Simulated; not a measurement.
# SbNaF5, PBEsol with spin-orbit coupling: a self-consistent calculation at fixed positions

Program: an electronic-structure code (development build), plane waves with its own PAW datasets. The cell is a crystal's, with a point defect. It was generated, and needn't be a real material.

## Input

Lengths are in Å, energies in eV and positions fractional. Keys for the starting density, mixing and convergence are left out.

```yaml
crystal:
  lattice:
    - [-0.000197, 4.142004, 4.141982]
    - [4.142147, -0.000201, 4.141986]
    - [4.141984, 4.141845, -3.9e-05]
  atoms:
    - { symbol: Sb, position: [0.001286, 0.016071, 0.998784] }
    - { symbol: Na, position: [0.490186, 0.502253, 0.518231] }
    - { symbol: F, position: [0.775021, 0.224489, 0.236107] }
    - { symbol: F, position: [0.210516, 0.784116, 0.218379] }
    - { symbol: F, position: [0.220231, 0.774322, 0.780841] }
    - { symbol: F, position: [0.228332, 0.237112, 0.765997] }
    - { symbol: F, position: [0.771728, 0.765654, 0.233281] }
kpoints:
  mp_grid: { grid: [4, 4, 4], shift: [0.0, 0.0, 0.0] }
magnetization:
  noncollinear: true
  spin_orbit: true
scf:
  occupations: { method: fermi_dirac }
hamiltonian:
  pseudopotentials: { kind: paw_fr }
  xc: pbesol
basis:
  ecutwfc: 420
```

## Result

- Free energy: -11889.9076 eV per cell, -1698.5582 eV per atom (its zero depends on the PAW datasets)
- Energy extrapolated to zero smearing: -11889.8526 eV per cell
- Valence electrons: 59
- k-points at the start of the run: 36
- Spin: spinor wavefunctions, with every site's spin moment under 0.01 μB

Electrons near each atom are the smooth valence density's integral over a sphere (radii in Å: Sb 1.40, Na 1.40, F 0.96). The spheres may overlap, only waves up to 11 Å⁻¹ are summed, and the values aren't ionic charges.

| Atom | Electrons |
|---|---|
| Sb 1 | 14.44 |
| Na 2 | 8.35 |
| F 3 | 6.76 |
| F 4 | 6.82 |
| F 5 | 6.74 |
| F 6 | 6.76 |
| F 7 | 6.70 |

Long-wave Fourier components of the smooth valence density, as its integral over the cell times exp(-iG·r), in electrons:

| h k l | d, Å | Re | Im |
|---|---|---|---|
| 0 1 0 | 4.783 | 8.24 | 5.30 |
| 1 0 0 | 4.783 | 9.33 | -6.72 |
| 0 0 1 | 4.783 | 8.21 | -5.46 |
| 1 1 1 | 4.783 | 8.41 | -6.88 |
| 0 1 1 | 4.142 | 24.7 | -1.52 |
| 1 0 1 | 4.142 | 37.3 | -3.39 |
| 1 1 0 | 4.142 | 24.4 | -0.24 |
| 1 -1 0 | 2.929 | 10.8 | -1.04 |
| 1 0 -1 | 2.929 | -0.33 | 0.62 |
| 1 2 1 | 2.929 | -0.60 | -1.68 |
| 0 1 -1 | 2.929 | 10.3 | 2.55 |
| 2 1 1 | 2.929 | 10.6 | -3.52 |
| 1 1 2 | 2.929 | 10.5 | -3.30 |
| 1 -1 -1 | 2.498 | -0.21 | -5.47 |

This state isn't known to be the ground state.
